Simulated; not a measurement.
# NiO2H2, a composed functional: a self-consistent calculation at fixed positions

Program: an electronic-structure code (development build), plane waves with its own PAW datasets. The cell is strained, with displaced atoms. It was generated, and needn't be a real material.

## Input

Lengths are in Å, energies in eV and positions fractional. Keys for the starting density, mixing and convergence are left out.

```yaml
crystal:
  lattice:
    - [3.15341, 0.08148, -0.051954]
    - [-1.506142, 2.744286, 0.061069]
    - [-0.076531, 0.059691, 4.846956]
  atoms:
    - { symbol: Ni, position: [0.991506, 0.9949, 0.995212], spin: 2.0 }
    - { symbol: O, position: [0.337085, 0.676574, 0.21924] }
    - { symbol: O, position: [0.684963, 0.359645, 0.795871] }
    - { symbol: H, position: [0.33649, 0.676461, 0.462827] }
    - { symbol: H, position: [0.687745, 0.32933, 0.547755] }
kpoints:
  mp_grid: { grid: [4, 4, 2], shift: [0, 0, 0] }
magnetization:
  spin_polarized: true
scf:
  occupations: { method: methfessel_paxton, width: 0.0307 }
hamiltonian:
  pseudopotentials: { kind: paw }
  xc:
    exchange: pbe
    correlation: pbe
    exx: [{ coeff: 0.215, omega: 0.499 }, { coeff: 0.116 }]
basis:
  ecutwfc: 420
```

## Result

The hybrid ran on the mesh above. Its free energy and density were then corrected to a 6×6×4 mesh, by adding the change that a PBE run showed between the two meshes.

- Free energy: -7003.3191 eV per cell, -1400.6638 eV per atom (its zero depends on the PAW datasets)
- Valence electrons: 32
- k-points at the start of the run: 20
- Spin: collinear
- Total spin moment of the cell: about 2.0 μB

Electrons near each atom are the smooth valence density's integral over a sphere (radii in Å: Ni 1.38, O 0.95, H 0.66). The spheres may overlap, only waves up to 11 Å⁻¹ are summed, and the values aren't ionic charges. The spin moments are the program's own, from other spheres that don't overlap.

| Atom | Electrons | Spin moment, μB |
|---|---|---|
| Ni 1 | 17.47 | 1.70 |
| O 2 | 5.69 | 0.08 |
| O 3 | 5.70 | 0.08 |
| H 4 | 0.66 | 0.00 |
| H 5 | 0.62 | 0.00 |

Long-wave Fourier components of the smooth valence density, as its integral over the cell times exp(-iG·r), in electrons:

| h k l | d, Å | Re | Im |
|---|---|---|---|
| 0 0 1 | 4.844 | 17.0 | 0.37 |
| 1 0 0 | 2.803 | 8.68 | 0.99 |
| 0 1 0 | 2.782 | 7.96 | 0.95 |
| 1 -1 0 | 2.682 | 8.15 | 0.12 |
| 1 0 -1 | 2.444 | 18.3 | 0.14 |
| 0 1 1 | 2.440 | 17.8 | -0.12 |
| 0 0 2 | 2.422 | 5.84 | 1.33 |
| 1 0 1 | 2.409 | 4.84 | 1.85 |
| 1 -1 -1 | 2.388 | 5.05 | -0.77 |
| 0 1 -1 | 2.385 | 5.07 | 0.48 |
| 1 -1 1 | 2.306 | 17.4 | 0.53 |
| 0 1 2 | 1.851 | 13.9 | 0.00 |
| 1 0 -2 | 1.848 | 13.7 | 0.04 |
| 1 -1 -2 | 1.835 | 9.98 | -0.35 |

This state isn't known to be the ground state.
